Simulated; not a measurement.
# Pd2La, PBE: a self-consistent calculation at fixed positions

Program: an electronic-structure code (development build), plane waves with its own PAW datasets. The cell is a known structure type with other elements put in, at an estimated volume. It was generated, and needn't be a real material.

## Input

Lengths are in Å, energies in eV and positions fractional. Keys for the starting density, mixing and convergence are left out.

```yaml
crystal:
  lattice:
    - [0.0, 4.116273, 0.0]
    - [4.116273, 0.0, 0.0]
    - [2.058136, 2.058136, -4.795591]
  atoms:
    - { symbol: Pd, position: [0.75, 0.25, 0.5] }
    - { symbol: Pd, position: [0.25, 0.75, 0.5] }
    - { symbol: La, position: [0.0, 0.0, 0.0] }
kpoints:
  mp_grid: { grid: [5, 5, 4], shift: [0.0, 0.0, 0.5] }
magnetization:
  spin_polarized: false
scf:
  occupations: { method: fermi_dirac, width: 0.1067 }
  lower_state_search: "off"
hamiltonian:
  pseudopotentials: { kind: paw }
  xc: pbe
basis:
  ecutwfc: 420
```

## Result

- Free energy: -20197.2445 eV per cell, -6732.4148 eV per atom (its zero depends on the PAW datasets)
- Energy extrapolated to zero smearing: -20197.1935 eV per cell
- Valence electrons: 47
- k-points at the start of the run: 30
- Spin: not polarised

Electrons near each atom are the smooth valence density's integral over a sphere (radii in Å: Pd 1.40, La 1.40). The spheres may overlap, only waves up to 11 Å⁻¹ are summed, and the values aren't ionic charges.

| Atom | Electrons |
|---|---|
| Pd 1 | 17.16 |
| Pd 2 | 17.16 |
| La 3 | 8.14 |

Long-wave Fourier components of the smooth valence density, as its integral over the cell times exp(-iG·r), in electrons:

| h k l | d, Å | Re | Im |
|---|---|---|---|
| 0 0 1 | 4.796 | -23.3 | 0.00 |
| 0 1 0 | 3.783 | 5.51 | 0.00 |
| 1 0 0 | 3.783 | 5.51 | 0.00 |
| 0 1 1 | 3.783 | 5.52 | 0.00 |
| 1 0 1 | 3.783 | 5.52 | 0.00 |
| 1 1 1 | 2.911 | -18.8 | 0.00 |
| 1 -1 0 | 2.911 | -18.8 | 0.00 |
| 0 1 2 | 2.525 | 2.83 | 0.00 |
| 0 1 -1 | 2.525 | 2.83 | 0.00 |
| 1 0 2 | 2.525 | 2.83 | 0.00 |
| 1 0 -1 | 2.525 | 2.83 | 0.00 |
| 1 1 0 | 2.488 | 22.3 | 0.00 |
| 1 -1 1 | 2.488 | 22.3 | 0.00 |
| 1 -1 -1 | 2.488 | 22.3 | 0.00 |

This state isn't known to be the ground state.
